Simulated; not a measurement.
# Tb4Ge4Pt4, BLYP: a self-consistent calculation at fixed positions

Program: an electronic-structure code (development build), plane waves with its own PAW datasets. The cell is a known structure type with other elements put in, at an estimated volume. It was generated, and needn't be a real material.

## Input

Lengths are in Å, energies in eV and positions fractional. Keys for the starting density, mixing and convergence are left out.

```yaml
crystal:
  lattice:
    - [7.03960299, 0.0, 0.0]
    - [0.0, 4.38491406, 0.0]
    - [0.0, 0.0, 7.6019264]
  atoms:
    - { symbol: Tb, position: [0.005, 0.25, 0.703] }
    - { symbol: Tb, position: [0.495, 0.75, 0.203] }
    - { symbol: Tb, position: [0.505, 0.25, 0.797] }
    - { symbol: Tb, position: [0.995, 0.75, 0.297] }
    - { symbol: Ge, position: [0.327, 0.25, 0.422] }
    - { symbol: Ge, position: [0.173, 0.75, 0.922] }
    - { symbol: Ge, position: [0.827, 0.25, 0.078] }
    - { symbol: Ge, position: [0.673, 0.75, 0.578] }
    - { symbol: Pt, position: [0.182, 0.25, 0.084] }
    - { symbol: Pt, position: [0.318, 0.75, 0.584] }
    - { symbol: Pt, position: [0.682, 0.25, 0.416] }
    - { symbol: Pt, position: [0.818, 0.75, 0.916] }
kpoints:
  mp_grid: { grid: [3, 4, 3], shift: [0.5, 0.0, 0.5] }
magnetization:
  spin_polarized: false
scf:
  occupations: { method: fermi_dirac, width: 0.0551 }
  lower_state_search: "off"
hamiltonian:
  pseudopotentials: { kind: paw }
  xc: blyp
basis:
  ecutwfc: 420
```

## Result

- Free energy: -107269.1640 eV per cell, -8939.0970 eV per atom (its zero depends on the PAW datasets)
- Energy extrapolated to zero smearing: -107268.7985 eV per cell
- Valence electrons: 204
- k-points at the start of the run: 12
- Spin: not polarised

Electrons near each atom are the smooth valence density's integral over a sphere (radii in Å: Tb 1.40, Ge 1.40, Pt 1.40). The spheres may overlap, only waves up to 11 Å⁻¹ are summed, and the values aren't ionic charges.

| Atom | Electrons |
|---|---|
| Tb 1 | 16.94 |
| Tb 2 | 16.94 |
| Tb 3 | 16.94 |
| Tb 4 | 16.94 |
| Ge 5 | 13.26 |
| Ge 6 | 13.26 |
| Ge 7 | 13.26 |
| Ge 8 | 13.26 |
| Pt 9 | 17.19 |
| Pt 10 | 17.19 |
| Pt 11 | 17.19 |
| Pt 12 | 17.19 |

Long-wave Fourier components of the smooth valence density, as its integral over the cell times exp(-iG·r), in electrons:

| h k l | d, Å | Re | Im |
|---|---|---|---|
| 1 0 1 | 5.165 | 23.3 | 0.00 |
| 1 0 -1 | 5.165 | 23.3 | 0.00 |
| 0 0 2 | 3.801 | 4.69 | 0.00 |
| 0 1 1 | 3.798 | 5.20 | 0.00 |
| 0 1 -1 | 3.798 | -5.20 | 0.00 |
| 2 0 0 | 3.520 | -4.72 | 0.00 |
| 1 0 2 | 3.345 | -8.54 | 0.00 |
| 1 0 -2 | 3.345 | 8.54 | 0.00 |
| 1 1 1 | 3.343 | -5.00 | 0.00 |
| 1 1 -1 | 3.343 | -5.00 | 0.00 |
| 1 -1 1 | 3.343 | 5.00 | 0.00 |
| 1 -1 -1 | 3.343 | 5.00 | 0.00 |
| 2 0 1 | 3.194 | 1.07 | 0.00 |
| 2 0 -1 | 3.194 | -1.07 | 0.00 |

A later search on this cell and these settings reached a state 40 meV per atom lower, so the state above isn't the ground state.
